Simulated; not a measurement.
# Te4Ba2I4, a composed functional: a self-consistent calculation at fixed positions

Program: an electronic-structure code (development build), plane waves with its own PAW datasets. The cell is a known structure type with other elements put in, then strained and with its atoms displaced. It was generated, and needn't be a real material.

## Input

Lengths are in Å, energies in eV and positions fractional. Keys for the starting density, mixing and convergence are left out.

```yaml
crystal:
  lattice:
    - [7.773207, 0.078578, -0.019722]
    - [3.812899, -7.289832, 0.034125]
    - [2.86978, 0.073009, -7.319518]
  atoms:
    - { symbol: Te, position: [0.134485, 0.992295, 0.651718] }
    - { symbol: Te, position: [0.855293, 0.004685, 0.352584] }
    - { symbol: Ba, position: [0.140931, 0.711868, 0.00664] }
    - { symbol: Ba, position: [0.859962, 0.276704, 0.005154] }
    - { symbol: Te, position: [0.650075, 0.998927, 0.123665] }
    - { symbol: Te, position: [0.352019, 0.995, 0.875486] }
    - { symbol: I, position: [0.436564, 0.584796, 0.252292] }
    - { symbol: I, position: [0.986421, 0.574956, 0.744263] }
    - { symbol: I, position: [0.560613, 0.41245, 0.75674] }
    - { symbol: I, position: [0.023536, 0.413491, 0.247458] }
kpoints:
  mp_grid: { grid: [3, 3, 3], shift: [0.5, 0.0, 0.0] }
magnetization:
  spin_polarized: false
scf:
  occupations: { method: fermi_dirac }
  lower_state_search: "off"
hamiltonian:
  pseudopotentials: { kind: paw }
  xc: { exchange: { pbe: 0.51, slater: 0.49 }, correlation: pbe }
basis:
  ecutwfc: 420
```

## Result

- Free energy: -68803.3610 eV per cell, -6880.3361 eV per atom (its zero depends on the PAW datasets)
- Energy extrapolated to zero smearing: -68803.1668 eV per cell
- Valence electrons: 152
- k-points at the start of the run: 14
- Spin: not polarised

Electrons near each atom are the smooth valence density's integral over a sphere (radii in Å: Te 1.40, Ba 1.40, I 1.40). The spheres may overlap, only waves up to 11 Å⁻¹ are summed, and the values aren't ionic charges.

| Atom | Electrons |
|---|---|
| Te 1 | 13.94 |
| Te 2 | 13.96 |
| Ba 3 | 7.48 |
| Ba 4 | 7.48 |
| Te 5 | 13.96 |
| Te 6 | 13.95 |
| I 7 | 15.05 |
| I 8 | 15.05 |
| I 9 | 15.05 |
| I 10 | 15.08 |

Long-wave Fourier components of the smooth valence density, as its integral over the cell times exp(-iG·r), in electrons:

| h k l | d, Å | Re | Im |
|---|---|---|---|
| 0 1 0 | 7.328 | 0.67 | -0.51 |
| 0 0 1 | 7.312 | 19.7 | -0.34 |
| 1 0 0 | 6.521 | 13.0 | -0.52 |
| 1 1 0 | 6.447 | 13.8 | 1.27 |
| 1 0 1 | 5.965 | 4.65 | -0.02 |
| 1 1 1 | 5.862 | 4.19 | -0.11 |
| 0 1 -1 | 5.207 | 0.62 | -0.63 |
| 0 1 1 | 5.145 | 0.32 | -0.65 |
| 1 0 -1 | 4.213 | -27.5 | -0.42 |
| 1 1 -1 | 4.209 | -25.4 | -1.04 |
| 1 -1 0 | 4.075 | -14.5 | 2.43 |
| 1 2 0 | 4.021 | -9.93 | -0.10 |
| 1 -1 1 | 3.942 | 35.0 | -0.48 |
| 1 2 1 | 3.854 | 32.9 | 1.21 |

This state isn't known to be the ground state.
